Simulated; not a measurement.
# Rh4La2, a composed functional: a self-consistent calculation at fixed positions

Program: an electronic-structure code (development build), plane waves with its own PAW datasets. The cell is strained, with displaced atoms. It was generated, and needn't be a real material.

## Input

Lengths are in Å, energies in eV and positions fractional. Keys for the starting density, mixing and convergence are left out.

```yaml
crystal:
  lattice:
    - [-0.015335, 3.914711, 3.983159]
    - [3.914236, -0.003188, 3.971011]
    - [3.858441, 3.846769, 0.052607]
  atoms:
    - { symbol: Rh, position: [0.688989, 0.608503, 0.596269], spin: 1.0 }
    - { symbol: Rh, position: [0.131697, 0.674002, 0.637146], spin: 1.0 }
    - { symbol: Rh, position: [0.596278, 0.635069, 0.127773], spin: 1.0 }
    - { symbol: Rh, position: [0.662378, 0.100991, 0.665231], spin: 1.0 }
    - { symbol: La, position: [0.97395, 0.032962, 0.986663], spin: 0.0 }
    - { symbol: La, position: [0.261456, 0.322114, 0.204653], spin: 0.0 }
kpoints:
  mp_grid: { grid: [2, 2, 2], shift: [0, 0, 0] }
magnetization:
  spin_polarized: true
scf:
  occupations: { method: fermi_dirac }
hamiltonian:
  pseudopotentials: { kind: paw }
  xc:
    exchange: pbe
    correlation: pbe
    exx: { coeff: 0.196, omega: 0.155 }
basis:
  ecutwfc: 420
```

## Result

The hybrid ran on the mesh above. Its free energy and density were then corrected to a 4×4×4 mesh, by adding the change that a PBE run showed between the two meshes.

- Free energy: -38128.1790 eV per cell, -6354.6965 eV per atom (its zero depends on the PAW datasets)
- Valence electrons: 90
- k-points at the start of the run: 8
- Spin: collinear
- Total spin moment of the cell: about -0.3 μB

Electrons near each atom are the smooth valence density's integral over a sphere (radii in Å: Rh 1.40, La 1.40). The spheres may overlap, only waves up to 11 Å⁻¹ are summed, and the values aren't ionic charges. The spin moments are the program's own, from other spheres that don't overlap.

| Atom | Electrons | Spin moment, μB |
|---|---|---|
| Rh 1 | 16.29 | -0.08 |
| Rh 2 | 16.31 | -0.09 |
| Rh 3 | 16.28 | -0.17 |
| Rh 4 | 16.35 | -0.05 |
| La 5 | 8.32 | 0.01 |
| La 6 | 8.30 | 0.01 |

Long-wave Fourier components of the smooth valence density, as the integral over the cell of the density times exp(-iG·r), in electrons:

| h k l | d, Å | Re | Im |
|---|---|---|---|
| 1 0 0 | 4.550 | -8.21 | 16.7 |
| 0 1 0 | 4.531 | -11.5 | 15.7 |
| 1 1 1 | 4.525 | -14.9 | -6.12 |
| 0 0 1 | 4.445 | -9.12 | 14.4 |
| 1 1 0 | 3.950 | 4.06 | 2.54 |
| 0 1 1 | 3.893 | 1.19 | 1.61 |
| 1 0 1 | 3.881 | -9.46 | 1.74 |
| 2 1 1 | 2.792 | 7.03 | 6.60 |
| 1 2 1 | 2.788 | 3.51 | -7.11 |
| 1 -1 0 | 2.775 | 5.76 | 1.23 |
| 1 0 -1 | 2.758 | 5.01 | -8.54 |
| 0 1 -1 | 2.746 | 6.12 | -9.73 |
| 1 1 2 | 2.724 | 3.60 | -11.1 |
| 2 2 1 | 2.389 | -0.20 | -21.7 |

This state isn't known to be the ground state. The atoms' spin moments are those before the correction to the finer mesh.
